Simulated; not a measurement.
# MgAlF5, r2SCAN: a self-consistent calculation at fixed positions

Program: an electronic-structure code (development build), plane waves with its own PAW datasets. The cell is strained, with displaced atoms. It was generated, and needn't be a real material.

## Input

Lengths are in Å, energies in eV and positions fractional. Keys for the starting density, mixing and convergence are left out.

```yaml
crystal:
  lattice:
    - [-0.011507, 0.000247, 3.5119]
    - [3.657702, -3.114831, 1.743934]
    - [3.5986, 3.031018, -1.76754]
  atoms:
    - { symbol: Mg, position: [0.973783, 0.003382, 0.992987] }
    - { symbol: Al, position: [0.002468, 0.50089, 0.495762] }
    - { symbol: F, position: [0.02091, 0.731002, 0.737272] }
    - { symbol: F, position: [0.999687, 0.251899, 0.2571] }
    - { symbol: F, position: [0.492385, 0.507543, 0.511573] }
    - { symbol: F, position: [0.708028, 0.795484, 0.206684] }
    - { symbol: F, position: [0.294469, 0.213308, 0.783824] }
kpoints:
  mp_grid: { grid: [6, 4, 4], shift: [0.0, 0.0, 0.0] }
magnetization:
  spin_polarized: false
scf:
  occupations: { method: fermi_dirac }
  lower_state_search: "off"
hamiltonian:
  pseudopotentials: { kind: paw }
  xc: r2scan
basis:
  ecutwfc: 500
```

## Result

- Free energy: -6527.5438 eV per cell, -932.5063 eV per atom (its zero depends on the PAW datasets)
- Energy extrapolated to zero smearing: -6527.5438 eV per cell
- Valence electrons: 48
- k-points at the start of the run: 52
- Spin: not polarised

Electrons near each atom are the smooth valence density's integral over a sphere (radii in Å: Mg 1.40, Al 1.40, F 0.96). The spheres may overlap, only waves up to 11 Å⁻¹ are summed, and the values aren't ionic charges.

| Atom | Electrons |
|---|---|
| Mg 1 | 9.53 |
| Al 2 | 5.58 |
| F 3 | 6.86 |
| F 4 | 6.85 |
| F 5 | 6.89 |
| F 6 | 6.82 |
| F 7 | 6.83 |

Long-wave Fourier components of the smooth valence density, as its integral over the cell times exp(-iG·r), in electrons:

| h k l | d, Å | Re | Im |
|---|---|---|---|
| 0 1 0 | 4.743 | 2.94 | 0.01 |
| 0 0 1 | 4.636 | 2.81 | 0.88 |
| 0 1 1 | 3.627 | 14.2 | -1.38 |
| 1 0 -1 | 3.169 | -0.57 | 2.15 |
| 1 1 0 | 3.153 | 0.93 | 1.48 |
| 0 1 -1 | 3.072 | 14.6 | 0.64 |
| 1 0 0 | 3.049 | 9.97 | 0.18 |
| 1 1 -1 | 3.049 | 10.5 | 0.12 |
| 0 2 0 | 2.372 | -6.45 | -1.28 |
| 1 -1 -1 | 2.354 | -10.2 | 1.39 |
| 1 2 0 | 2.341 | -10.0 | 0.71 |
| 1 0 -2 | 2.327 | -9.35 | 0.65 |
| 0 0 2 | 2.318 | -6.51 | -0.95 |
| 1 1 1 | 2.315 | -10.1 | 1.42 |

This state isn't known to be the ground state.
